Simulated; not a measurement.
# Hg2S2O8Li2, PBE: a self-consistent calculation at fixed positions

Program: an electronic-structure code (development build), plane waves with its own PAW datasets. The cell is a known structure type with other elements put in, then strained and with its atoms displaced. It was generated, and needn't be a real material.

## Input

Lengths are in Å, energies in eV and positions fractional. Keys for the starting density, mixing and convergence are left out.

```yaml
crystal:
  lattice:
    - [4.744989, 0.018686, 0.065406]
    - [0.018686, 4.807714, -0.027788]
    - [0.114612, -0.048694, 8.354143]
  atoms:
    - { symbol: Hg, position: [0.521502, 0.997509, 0.152701] }
    - { symbol: Hg, position: [0.004592, 0.477555, 0.844828] }
    - { symbol: S, position: [0.022764, 0.500555, 0.268021] }
    - { symbol: S, position: [0.496141, 0.995231, 0.736955] }
    - { symbol: O, position: [0.175311, 0.330188, 0.148061] }
    - { symbol: O, position: [0.280983, 0.803152, 0.858092] }
    - { symbol: O, position: [0.795586, 0.685551, 0.143108] }
    - { symbol: O, position: [0.69003, 0.177505, 0.858165] }
    - { symbol: O, position: [0.197987, 0.701707, 0.35783] }
    - { symbol: O, position: [0.710725, 0.78354, 0.619948] }
    - { symbol: O, position: [0.794475, 0.329605, 0.375423] }
    - { symbol: O, position: [0.300636, 0.185724, 0.625066] }
    - { symbol: Li, position: [0.511483, 0.490901, 0.50825] }
    - { symbol: Li, position: [0.01205, 0.019827, 0.505152] }
kpoints:
  mp_grid: { grid: [4, 4, 2], shift: [0.0, 0.0, 0.5] }
magnetization:
  spin_polarized: false
scf:
  occupations: { method: fermi_dirac }
  lower_state_search: "off"
hamiltonian:
  pseudopotentials: { kind: paw }
  xc: pbe
basis:
  ecutwfc: 420
```

## Result

- Free energy: -34373.1257 eV per cell, -2455.2233 eV per atom (its zero depends on the PAW datasets)
- Energy extrapolated to zero smearing: -34373.0878 eV per cell
- Valence electrons: 106
- k-points at the start of the run: 16
- Spin: not polarised

Electrons near each atom are the smooth valence density's integral over a sphere (radii in Å: Hg 1.40, S 1.32, O 0.95, Li 1.40). The spheres may overlap, only waves up to 11 Å⁻¹ are summed, and the values aren't ionic charges.

| Atom | Electrons |
|---|---|
| Hg 1 | 18.63 |
| Hg 2 | 18.65 |
| S 3 | 8.62 |
| S 4 | 7.22 |
| O 5 | 5.91 |
| O 6 | 5.67 |
| O 7 | 5.68 |
| O 8 | 5.72 |
| O 9 | 5.89 |
| O 10 | 5.66 |
| O 11 | 5.76 |
| O 12 | 5.77 |
| Li 13 | 3.42 |
| Li 14 | 3.21 |

Long-wave Fourier components of the smooth valence density, as its integral over the cell times exp(-iG·r), in electrons:

| h k l | d, Å | Re | Im |
|---|---|---|---|
| 0 0 1 | 8.351 | 13.1 | -0.27 |
| 0 1 0 | 4.807 | -1.38 | -1.03 |
| 1 0 0 | 4.744 | 1.21 | 1.46 |
| 0 1 -1 | 4.188 | -1.71 | 6.00 |
| 0 0 2 | 4.176 | -19.1 | -0.35 |
| 1 0 1 | 4.174 | 2.15 | 9.18 |
| 0 1 1 | 4.145 | 2.96 | -6.93 |
| 1 0 -1 | 4.077 | -1.55 | -8.19 |
| 1 1 0 | 3.390 | -33.1 | -0.55 |
| 1 -1 0 | 3.363 | -32.8 | 2.91 |
| 1 0 2 | 3.178 | 1.50 | 26.2 |
| 0 1 -2 | 3.171 | -1.01 | 23.8 |
| 1 1 1 | 3.154 | -15.0 | 2.89 |
| 1 -1 1 | 3.150 | -18.2 | 4.45 |

This state isn't known to be the ground state.
